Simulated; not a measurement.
# Pr2Ir4, PBE: a self-consistent calculation at fixed positions

Program: an electronic-structure code (development build), plane waves with its own PAW datasets. The cell matches entry 1523725 of the Crystallography Open Database, at 0.963 times its volume per atom.

## Input

Lengths are in Å, energies in eV and positions fractional. Keys for the starting density, mixing and convergence are left out.

```yaml
crystal:
  lattice:
    - [0.0, 3.76281168, 3.76281168]
    - [3.76281168, 0.0, 3.76281168]
    - [3.76281168, 3.76281168, 0.0]
  atoms:
    - { symbol: Pr, position: [0.0, 0.0, 0.0] }
    - { symbol: Pr, position: [0.25, 0.25, 0.25] }
    - { symbol: Ir, position: [0.625, 0.625, 0.625] }
    - { symbol: Ir, position: [0.125, 0.625, 0.625] }
    - { symbol: Ir, position: [0.625, 0.625, 0.125] }
    - { symbol: Ir, position: [0.625, 0.125, 0.625] }
kpoints:
  mp_grid: { grid: [4, 4, 4], shift: [0.0, 0.0, 0.0] }
magnetization:
  spin_polarized: true
scf:
  occupations: { method: methfessel_paxton, width: 0.1195 }
hamiltonian:
  pseudopotentials: { kind: paw }
  xc: pbe
basis:
  ecutwfc: 420
```

## Result

- Free energy: -61614.6647 eV per cell, -10269.1108 eV per atom (its zero depends on the PAW datasets)
- Energy extrapolated to zero smearing: -61614.6691 eV per cell
- Valence electrons: 94
- k-points at the start of the run: 8
- Spin: collinear
- Total spin moment of the cell: about 3.6 μB

Electrons near each atom are the smooth valence density's integral over a sphere (radii in Å: Pr 1.40, Ir 1.40). The spheres may overlap, only waves up to 11 Å⁻¹ are summed, and the values aren't ionic charges. The spin moments are the program's own, from other spheres that don't overlap.

| Atom | Electrons | Spin moment, μB |
|---|---|---|
| Pr 1 | 10.61 | 1.89 |
| Pr 2 | 10.61 | 1.89 |
| Ir 3 | 16.20 | -0.14 |
| Ir 4 | 16.20 | -0.14 |
| Ir 5 | 16.20 | -0.14 |
| Ir 6 | 16.20 | -0.14 |

Long-wave Fourier components of the smooth valence density, as its integral over the cell times exp(-iG·r), in electrons:

| h k l | d, Å | Re | Im |
|---|---|---|---|
| 0 0 1 | 4.345 | -9.99 | 9.99 |
| 0 1 0 | 4.345 | -9.99 | 9.99 |
| 1 0 0 | 4.345 | -9.99 | 9.99 |
| 1 1 1 | 4.345 | -9.99 | -9.99 |
| 0 1 -1 | 2.661 | 9.08 | 0.00 |
| 1 0 -1 | 2.661 | 9.08 | 0.00 |
| 1 1 2 | 2.661 | 9.08 | 0.00 |
| 1 2 1 | 2.661 | 9.08 | 0.00 |
| 1 -1 0 | 2.661 | 9.08 | 0.00 |
| 2 1 1 | 2.661 | 9.08 | 0.00 |
| 0 1 2 | 2.269 | 13.3 | 13.3 |
| 0 2 1 | 2.269 | 13.3 | 13.3 |
| 1 0 2 | 2.269 | 13.3 | 13.3 |
| 1 2 2 | 2.269 | 13.3 | -13.3 |

This state isn't known to be the ground state. An open f shell has many self-consistent states, and a run often ends in a higher one.
